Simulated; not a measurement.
# Au3Li, a composed functional: a self-consistent calculation at fixed positions

Program: an electronic-structure code (development build), plane waves with its own PAW datasets. The cell is a crystal's, with a point defect. It was generated, and needn't be a real material.

## Input

Lengths are in Å, energies in eV and positions fractional. Keys for the starting density, mixing and convergence are left out.

```yaml
crystal:
  lattice:
    - [3.913738, -0.153227, -0.048018]
    - [-0.153227, 4.039734, 0.153152]
    - [-0.048018, 0.153152, 3.687492]
  atoms:
    - { symbol: Au, position: [0.98935, 0.484784, 0.522968] }
    - { symbol: Au, position: [0.521989, 5.9e-05, 0.521483] }
    - { symbol: Li, position: [0.512025, 0.499012, 0.99445] }
    - { symbol: Au, position: [0.040365, 0.041277, 0.96332] }
kpoints:
  mp_grid: { grid: [5, 5, 5], shift: [0.5, 0.5, 0.5] }
magnetization:
  spin_polarized: false
scf:
  occupations: { method: fermi_dirac }
  lower_state_search: "off"
hamiltonian:
  pseudopotentials: { kind: paw }
  xc: { exchange: { slater: 0.66, rpw86: 0.34 }, correlation: vwn5 }
basis:
  ecutwfc: 420
```

## Result

- Free energy: -39267.2674 eV per cell, -9816.8168 eV per atom (its zero depends on the PAW datasets)
- Energy extrapolated to zero smearing: -39267.2554 eV per cell
- Valence electrons: 60
- k-points at the start of the run: 63
- Spin: not polarised

Electrons near each atom are the smooth valence density's integral over a sphere (radii in Å: Au 1.40, Li 1.40). The spheres may overlap, only waves up to 11 Å⁻¹ are summed, and the values aren't ionic charges.

| Atom | Electrons |
|---|---|
| Au 1 | 18.22 |
| Au 2 | 18.15 |
| Li 3 | 3.22 |
| Au 4 | 18.29 |

Long-wave Fourier components of the smooth valence density, as its integral over the cell times exp(-iG·r), in electrons:

| h k l | d, Å | Re | Im |
|---|---|---|---|
| 0 1 0 | 4.021 | 11.7 | -5.07 |
| 1 0 0 | 3.904 | 11.6 | -0.49 |
| 0 0 1 | 3.678 | -11.6 | 6.99 |
| 1 -1 0 | 2.913 | -9.46 | 1.81 |
| 0 1 1 | 2.826 | 9.36 | 0.54 |
| 1 0 -1 | 2.706 | 7.87 | -7.00 |
| 1 1 0 | 2.701 | -9.98 | -5.58 |
| 1 0 1 | 2.650 | 8.28 | -2.18 |
| 0 1 -1 | 2.615 | 7.12 | -3.70 |
| 1 -1 -1 | 2.368 | 28.5 | -1.18 |
| 1 1 1 | 2.218 | 25.7 | -4.45 |
| 1 -1 1 | 2.208 | 25.6 | -1.77 |
| 1 1 -1 | 2.139 | 22.6 | -3.12 |
| 0 2 0 | 2.011 | 21.7 | -2.15 |

This state isn't known to be the ground state.
